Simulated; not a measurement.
# Pa2, r2SCAN: a self-consistent calculation at fixed positions

Program: an electronic-structure code (development build), plane waves with its own PAW datasets. The cell is a known structure type with other elements put in, at an estimated volume. It was generated, and needn't be a real material.

## Input

Lengths are in Å, energies in eV and positions fractional. Keys for the starting density, mixing and convergence are left out.

```yaml
crystal:
  lattice:
    - [1.65674, 2.869557, 0.0]
    - [-1.65674, 2.869557, 0.0]
    - [0.0, 0.0, 5.195777]
  atoms:
    - { symbol: Pa, position: [0.33333, 0.33334, 0.25] }
    - { symbol: Pa, position: [0.66666, 0.66667, 0.75] }
kpoints:
  mp_grid: { grid: [6, 6, 4], shift: [0.0, 0.0, 0.5] }
magnetization:
  spin_polarized: false
scf:
  occupations: { method: methfessel_paxton, width: 0.1339 }
  lower_state_search: "off"
hamiltonian:
  pseudopotentials: { kind: paw }
  xc: r2scan
basis:
  ecutwfc: 500
```

## Result

- Free energy: -27314.7644 eV per cell, -13657.3822 eV per atom (its zero depends on the PAW datasets)
- Energy extrapolated to zero smearing: -27314.7633 eV per cell
- Valence electrons: 26
- k-points at the start of the run: 14
- Spin: not polarised

Electrons near each atom are the smooth valence density's integral over a sphere (radii in Å: Pa 1.40). The spheres may overlap, only waves up to 11 Å⁻¹ are summed, and the values aren't ionic charges.

| Atom | Electrons |
|---|---|
| Pa 1 | 10.00 |
| Pa 2 | 10.00 |

Long-wave Fourier components of the smooth valence density, as its integral over the cell times exp(-iG·r), in electrons:

| h k l | d, Å | Re | Im |
|---|---|---|---|
| 0 1 0 | 2.870 | -4.28 | 0.00 |
| 1 0 0 | 2.870 | -4.28 | 0.00 |
| 1 1 0 | 2.870 | -4.28 | 0.00 |
| 0 0 2 | 2.598 | -6.80 | 0.00 |
| 0 1 1 | 2.512 | -5.42 | 0.00 |
| 0 1 -1 | 2.512 | 5.42 | 0.00 |
| 1 0 1 | 2.512 | -5.42 | 0.00 |
| 1 0 -1 | 2.512 | 5.42 | 0.00 |
| 1 1 1 | 2.512 | 5.42 | 0.00 |
| 1 1 -1 | 2.512 | -5.42 | 0.00 |
| 0 1 2 | 1.926 | 1.35 | 0.00 |
| 0 1 -2 | 1.926 | 1.35 | 0.00 |
| 1 0 2 | 1.926 | 1.35 | 0.00 |
| 1 0 -2 | 1.926 | 1.35 | 0.00 |

This state isn't known to be the ground state.
